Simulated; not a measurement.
# Sn2Cd2S8Li4, a composed functional: a self-consistent calculation at fixed positions

Program: an electronic-structure code (development build), plane waves with its own PAW datasets. The cell is a slab in vacuum. It was generated, and needn't be a real material.

## Input

Lengths are in Å, energies in eV and positions fractional. Keys for the starting density, mixing and convergence are left out.

```yaml
crystal:
  lattice:
    - [6.912207, 0.0, 0.0]
    - [0.017554, 7.884863, 0.0]
    - [0.0, 0.0, 21.13805321]
  atoms:
    - { symbol: Sn, position: [0.177777, 0.50092, 0.44222719] }
    - { symbol: Sn, position: [0.834283, 0.984439, 0.59249953] }
    - { symbol: Cd, position: [0.83941, 0.505333, 0.59459708] }
    - { symbol: Cd, position: [0.162663, 0.997263, 0.44748556] }
    - { symbol: S, position: [0.190742, 0.502551, 0.5585315] }
    - { symbol: S, position: [0.832966, 0.999243, 0.40533167] }
    - { symbol: S, position: [0.841965, 0.488728, 0.40602381] }
    - { symbol: S, position: [0.159724, 0.98045, 0.55909602] }
    - { symbol: S, position: [0.344788, 0.72951, 0.40467868] }
    - { symbol: S, position: [0.65468, 0.75376, 0.5533068] }
    - { symbol: S, position: [0.338439, 0.267478, 0.40211839] }
    - { symbol: S, position: [0.663984, 0.23791, 0.55739151] }
    - { symbol: Li, position: [0.324144, 0.749316, 0.59788161] }
    - { symbol: Li, position: [0.66232, 0.735304, 0.44558923] }
    - { symbol: Li, position: [0.338834, 0.242238, 0.59050297] }
    - { symbol: Li, position: [0.680056, 0.250833, 0.44519148] }
kpoints:
  mp_grid: { grid: [3, 3, 1], shift: [0.5, 0.0, 0.0] }
magnetization:
  spin_polarized: false
scf:
  occupations: { method: fermi_dirac }
  lower_state_search: "off"
hamiltonian:
  pseudopotentials: { kind: paw }
  xc:
    exchange: { pbe: { weight: 1.0, kappa: 0.934, mu: 0.1122 } }
    correlation: pbesol
efield:
  axis: 3
  dipole_correction: true
basis:
  ecutwfc: 420
```

## Result

- Free energy: -36110.6334 eV per cell, -2256.9146 eV per atom (its zero depends on the PAW datasets)
- Energy extrapolated to zero smearing: -36110.4734 eV per cell
- Valence electrons: 128
- k-points at the start of the run: 5
- Spin: not polarised

Electrons near each atom are the smooth valence density's integral over a sphere (radii in Å: Sn 1.40, Cd 1.40, S 1.32, Li 1.40). The spheres may overlap, only waves up to 11 Å⁻¹ are summed, and the values aren't ionic charges.

| Atom | Electrons |
|---|---|
| Sn 1 | 12.49 |
| Sn 2 | 12.38 |
| Cd 3 | 18.69 |
| Cd 4 | 18.83 |
| S 5 | 5.36 |
| S 6 | 5.12 |
| S 7 | 5.19 |
| S 8 | 5.45 |
| S 9 | 5.33 |
| S 10 | 5.37 |
| S 11 | 5.28 |
| S 12 | 5.32 |
| Li 13 | 2.86 |
| Li 14 | 2.95 |
| Li 15 | 2.75 |
| Li 16 | 2.94 |

Long-wave Fourier components of the smooth valence density, as its integral over the cell times exp(-iG·r), in electrons:

| h k l | d, Å | Re | Im |
|---|---|---|---|
| 0 0 1 | 21.138 | -112 | 3.37 |
| 0 0 2 | 10.569 | 69.2 | -4.71 |
| 0 1 0 | 7.885 | -0.83 | 2.60 |
| 0 1 1 | 7.388 | -1.62 | -6.24 |
| 0 1 -1 | 7.388 | 1.18 | 1.66 |
| 0 0 3 | 7.046 | -16.7 | 2.65 |
| 1 0 0 | 6.912 | 24.8 | -0.68 |
| 1 0 1 | 6.570 | -40.6 | 6.15 |
| 1 0 -1 | 6.570 | -2.80 | -0.32 |
| 0 1 2 | 6.320 | 5.08 | 8.50 |
| 0 1 -2 | 6.320 | 0.76 | -5.53 |
| 1 0 2 | 5.785 | 45.3 | -12.5 |
| 1 0 -2 | 5.785 | -18.5 | -4.14 |
| 0 0 4 | 5.285 | -28.1 | 3.02 |

This state isn't known to be the ground state.
